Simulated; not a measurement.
# Th2Pb2, PBE: a self-consistent calculation at fixed positions

Program: an electronic-structure code (development build), plane waves with its own PAW datasets. The cell is disordered. It was generated, and needn't be a real material.

## Input

Lengths are in Å, energies in eV and positions fractional. Keys for the starting density, mixing and convergence are left out.

```yaml
crystal:
  lattice:
    - [7.52478, -1.739514, 1.057577]
    - [-1.592496, 7.158323, 0.205513]
    - [0.793844, 0.315598, 5.014422]
  atoms:
    - { symbol: Th, position: [0.390516, 0.626085, 0.190156] }
    - { symbol: Th, position: [0.890104, 0.236225, 0.93241] }
    - { symbol: Pb, position: [0.829812, 0.620628, 0.430335] }
    - { symbol: Pb, position: [0.183461, 0.903295, 0.757299] }
kpoints:
  mp_grid: { grid: [3, 3, 4], shift: [0.5, 0.0, 0.5] }
magnetization:
  spin_polarized: false
scf:
  occupations: { method: fermi_dirac }
  lower_state_search: "off"
hamiltonian:
  pseudopotentials: { kind: paw }
  xc: pbe
basis:
  ecutwfc: 420
```

## Result

- Free energy: -50274.7089 eV per cell, -12568.6772 eV per atom (its zero depends on the PAW datasets)
- Energy extrapolated to zero smearing: -50274.5495 eV per cell
- Valence electrons: 52
- k-points at the start of the run: 18
- Spin: not polarised

Electrons near each atom are the smooth valence density's integral over a sphere (radii in Å: Th 1.40, Pb 1.40). The spheres may overlap, only waves up to 11 Å⁻¹ are summed, and the values aren't ionic charges.

| Atom | Electrons |
|---|---|
| Th 1 | 8.31 |
| Th 2 | 8.31 |
| Pb 3 | 11.88 |
| Pb 4 | 11.86 |

Long-wave Fourier components of the smooth valence density, as its integral over the cell times exp(-iG·r), in electrons:

| h k l | d, Å | Re | Im |
|---|---|---|---|
| 1 0 0 | 6.680 | 10.8 | -0.49 |
| 0 1 0 | 6.520 | -4.42 | 12.6 |
| 1 -1 0 | 6.324 | -3.48 | -7.12 |
| 0 0 1 | 4.804 | -0.08 | 2.43 |
| 1 0 1 | 4.687 | 6.14 | 2.94 |
| 0 1 1 | 4.284 | 9.93 | 5.58 |
| 1 -1 1 | 4.067 | 3.80 | 9.99 |
| 1 1 0 | 3.867 | 8.27 | -12.3 |
| 2 -1 0 | 3.745 | -2.05 | -7.15 |
| 1 -2 0 | 3.660 | -15.0 | -8.09 |
| 1 -1 -1 | 3.623 | -12.6 | 17.3 |
| 1 1 1 | 3.590 | 17.2 | 6.69 |
| 0 1 -1 | 3.553 | 2.32 | -21.6 |
| 1 0 -1 | 3.411 | -8.41 | -11.9 |

This state isn't known to be the ground state.
